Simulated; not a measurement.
# TbPb6Yb6, PBE: a self-consistent calculation at fixed positions

Program: an electronic-structure code (development build), plane waves with its own PAW datasets. The cell is a slab in vacuum. It was generated, and needn't be a real material.

## Input

Lengths are in Å, energies in eV and positions fractional. Keys for the starting density, mixing and convergence are left out.

```yaml
crystal:
  lattice:
    - [6.316039, 0.0, 0.0]
    - [-3.109542, 5.403587, 0.0]
    - [0.0, 0.0, 20.530777]
  atoms:
    - { symbol: Tb, position: [0.941216, 0.945156, 0.298672] }
    - { symbol: Pb, position: [0.346966, 0.676589, 0.040891] }
    - { symbol: Pb, position: [0.651805, 0.328093, 0.03931] }
    - { symbol: Pb, position: [0.273519, 0.608705, 0.291511] }
    - { symbol: Pb, position: [0.616566, 0.286994, 0.293905] }
    - { symbol: Pb, position: [0.910136, 0.921838, 0.462079] }
    - { symbol: Pb, position: [0.970255, 0.974217, 0.129763] }
    - { symbol: Yb, position: [0.935482, 0.437527, 0.419031] }
    - { symbol: Yb, position: [0.438313, 0.938951, 0.423891] }
    - { symbol: Yb, position: [0.441817, 0.425323, 0.417366] }
    - { symbol: Yb, position: [0.462545, 0.950694, 0.169968] }
    - { symbol: Yb, position: [0.97938, 0.495691, 0.169337] }
    - { symbol: Yb, position: [0.465848, 0.478738, 0.170467] }
kpoints:
  mp_grid: { grid: [4, 4, 1], shift: [0.0, 0.5, 0.0] }
magnetization:
  spin_polarized: false
scf:
  occupations: { method: fermi_dirac }
  lower_state_search: "off"
hamiltonian:
  pseudopotentials: { kind: paw }
  xc: pbe
basis:
  ecutwfc: 420
```

## Result

- Free energy: -164146.9062 eV per cell, -12626.6851 eV per atom (its zero depends on the PAW datasets)
- Energy extrapolated to zero smearing: -164146.1407 eV per cell
- Valence electrons: 247
- k-points at the start of the run: 8
- Spin: not polarised

Electrons near each atom are the smooth valence density's integral over a sphere (radii in Å: Tb 1.40, Pb 1.40, Yb 1.40). The spheres may overlap, only waves up to 11 Å⁻¹ are summed, and the values aren't ionic charges.

| Atom | Electrons |
|---|---|
| Tb 1 | 16.75 |
| Pb 2 | 11.99 |
| Pb 3 | 11.95 |
| Pb 4 | 12.23 |
| Pb 5 | 12.22 |
| Pb 6 | 12.17 |
| Pb 7 | 12.12 |
| Yb 8 | 22.16 |
| Yb 9 | 22.15 |
| Yb 10 | 22.17 |
| Yb 11 | 22.22 |
| Yb 12 | 22.20 |
| Yb 13 | 22.21 |

Long-wave Fourier components of the smooth valence density, as its integral over the cell times exp(-iG·r), in electrons:

| h k l | d, Å | Re | Im |
|---|---|---|---|
| 0 0 1 | 20.531 | -18.3 | -161 |
| 0 0 2 | 10.265 | -3.41 | 3.89 |
| 0 0 3 | 6.844 | -39.7 | -66.8 |
| 1 0 0 | 5.474 | -27.2 | -3.46 |
| 1 -1 0 | 5.432 | -24.8 | -0.26 |
| 0 1 0 | 5.404 | -25.8 | 2.30 |
| 1 0 1 | 5.290 | -12.5 | 13.0 |
| 1 0 -1 | 5.290 | -3.80 | -17.6 |
| 1 -1 1 | 5.251 | -6.15 | 16.9 |
| 1 -1 -1 | 5.251 | -6.96 | -13.0 |
| 0 1 1 | 5.226 | -6.36 | 22.8 |
| 0 1 -1 | 5.226 | -9.94 | -12.1 |
| 0 0 4 | 5.133 | -29.8 | 69.4 |
| 1 0 2 | 4.830 | -8.75 | 6.49 |

This state isn't known to be the ground state.
